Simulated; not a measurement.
# ZrF6Ba2, HSE06: a self-consistent calculation at fixed positions

Program: an electronic-structure code (development build), plane waves with its own PAW datasets. The cell is a known structure type with other elements put in, at an estimated volume. It was generated, and needn't be a real material.

## Input

Lengths are in Å, energies in eV and positions fractional. Keys for the starting density, mixing and convergence are left out.

```yaml
crystal:
  lattice:
    - [2.813486, 4.873096, 0.0]
    - [-2.813486, 4.873096, 0.0]
    - [0.0, 0.0, 5.270231]
  atoms:
    - { symbol: Zr, position: [0.0, 0.0, 0.0] }
    - { symbol: F, position: [0.6724, 0.3276, 0.255] }
    - { symbol: F, position: [0.0, 0.6724, 0.255] }
    - { symbol: F, position: [0.3276, 0.0, 0.255] }
    - { symbol: F, position: [0.0, 0.3276, 0.745] }
    - { symbol: F, position: [0.3276, 0.6724, 0.745] }
    - { symbol: F, position: [0.6724, 0.0, 0.745] }
    - { symbol: Ba, position: [0.3333, 0.3334, 0.5] }
    - { symbol: Ba, position: [0.6667, 0.6666, 0.5] }
kpoints:
  mp_grid: { grid: [2, 2, 2], shift: [0, 0, 0] }
magnetization:
  spin_polarized: false
scf:
  occupations: { method: gaussian, width: 0.1776 }
hamiltonian:
  pseudopotentials: { kind: paw }
  xc: hse06
basis:
  ecutwfc: 420
```

## Result

The hybrid ran on the mesh above. Its free energy and density were then corrected to a 4×4×4 mesh, by adding the change that a PBE run showed between the two meshes.

- Free energy: -20951.0629 eV per cell, -2327.8959 eV per atom (its zero depends on the PAW datasets)
- Valence electrons: 74
- k-points at the start of the run: 6
- Spin: not polarised

Electrons near each atom are the smooth valence density's integral over a sphere (radii in Å: Zr 1.40, F 0.96, Ba 1.40). The spheres may overlap, only waves up to 11 Å⁻¹ are summed, and the values aren't ionic charges.

| Atom | Electrons |
|---|---|
| Zr 1 | 10.04 |
| F 2 | 6.83 |
| F 3 | 6.83 |
| F 4 | 6.83 |
| F 5 | 6.83 |
| F 6 | 6.83 |
| F 7 | 6.83 |
| Ba 8 | 7.77 |
| Ba 9 | 7.77 |

Long-wave Fourier components of the smooth valence density, as its integral over the cell times exp(-iG·r), in electrons:

| h k l | d, Å | Re | Im |
|---|---|---|---|
| 0 0 1 | 5.270 | -5.55 | 0.00 |
| 0 1 0 | 4.873 | 3.06 | 0.00 |
| 1 0 0 | 4.873 | 3.17 | 0.00 |
| 1 1 0 | 4.873 | 3.17 | 0.00 |
| 0 1 1 | 3.578 | 11.8 | 0.00 |
| 0 1 -1 | 3.578 | 11.8 | 0.00 |
| 1 0 1 | 3.578 | 11.6 | 0.00 |
| 1 0 -1 | 3.578 | 12.0 | 0.00 |
| 1 1 1 | 3.578 | 11.6 | 0.00 |
| 1 1 -1 | 3.578 | 12.0 | 0.00 |
| 1 2 0 | 2.813 | -4.43 | 0.00 |
| 1 -1 0 | 2.813 | -4.43 | 0.00 |
| 2 1 0 | 2.813 | -4.36 | 0.00 |
| 0 0 2 | 2.635 | -20.0 | 0.00 |

This state isn't known to be the ground state.
